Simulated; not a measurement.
# VDy2H4, PBE +U: a self-consistent calculation at fixed positions

Program: an electronic-structure code (development build), plane waves with its own PAW datasets. The cell is a known structure type with other elements put in, at an estimated volume. It was generated, and needn't be a real material.

## Input

Lengths are in Å, energies in eV and positions fractional. Keys for the starting density, mixing and convergence are left out.

```yaml
crystal:
  lattice:
    - [0.0, 3.73900615, 0.0]
    - [3.73900615, 0.0, 0.0]
    - [1.86950307, 1.86950307, -6.29579854]
  atoms:
    - { symbol: V, position: [0.0, 0.0, 0.0] }
    - { symbol: Dy, position: [0.3513, 0.3513, 0.2974] }
    - { symbol: Dy, position: [0.6487, 0.6487, 0.7026] }
    - { symbol: H, position: [0.1472, 0.1472, 0.7056] }
    - { symbol: H, position: [0.8528, 0.8528, 0.2944] }
    - { symbol: H, position: [0.5, 0.0, 0.0] }
    - { symbol: H, position: [0.0, 0.5, 0.0] }
kpoints:
  mp_grid: { grid: [5, 5, 3], shift: [0.0, 0.0, 0.0] }
magnetization:
  spin_polarized: true
scf:
  occupations: { method: fermi_dirac }
hamiltonian:
  pseudopotentials: { kind: paw }
  xc: pbe
  hubbard:
    projectors: all-electron-ortho-atomic
    sites:
      - { species: Dy, l: f, u_eff: 5.21 }
      - { species: V, l: d, u_eff: 5.74 }
basis:
  ecutwfc: 420
```

## Result

- Free energy: -24183.3919 eV per cell, -3454.7703 eV per atom (its zero depends on the PAW datasets)
- Energy extrapolated to zero smearing: -24183.3588 eV per cell
- Valence electrons: 57
- k-points at the start of the run: 38 (the crystal's symmetry wasn't imposed)
- Spin: collinear
- Total spin moment of the cell: about 6.8 μB

Electrons near each atom are the smooth valence density's integral over a sphere (radii in Å: V 1.40, Dy 1.40, H 0.66). The spheres may overlap, only waves up to 11 Å⁻¹ are summed, and the values aren't ionic charges. The spin moments are the program's own, from other spheres that don't overlap.

| Atom | Electrons | Spin moment, μB |
|---|---|---|
| V 1 | 12.23 | -1.82 |
| Dy 2 | 18.00 | 4.16 |
| Dy 3 | 18.00 | 4.16 |
| H 4 | 0.66 | 0.00 |
| H 5 | 0.66 | 0.00 |
| H 6 | 0.70 | 0.00 |
| H 7 | 0.70 | 0.00 |

Long-wave Fourier components of the smooth valence density, as its integral over the cell times exp(-iG·r), in electrons:

| h k l | d, Å | Re | Im |
|---|---|---|---|
| 0 0 1 | 6.296 | 2.46 | 0.00 |
| 0 1 0 | 3.584 | -6.67 | 0.00 |
| 1 0 0 | 3.584 | -6.67 | 0.00 |
| 0 1 1 | 3.584 | -6.67 | 0.00 |
| 1 0 1 | 3.584 | -6.67 | 0.00 |
| 0 0 2 | 3.148 | -13.1 | 0.00 |
| 0 1 -1 | 2.792 | 29.5 | 0.00 |
| 1 0 -1 | 2.792 | 29.5 | 0.00 |
| 0 1 2 | 2.792 | 29.5 | 0.00 |
| 1 0 2 | 2.792 | 29.5 | 0.00 |
| 1 1 1 | 2.644 | 30.8 | 0.00 |
| 1 -1 0 | 2.644 | 30.8 | 0.00 |
| 1 1 0 | 2.438 | -0.76 | 0.00 |
| 1 -1 1 | 2.438 | -0.77 | 0.00 |

This state isn't known to be the ground state. An open f shell has many self-consistent states, and a run often ends in a higher one.
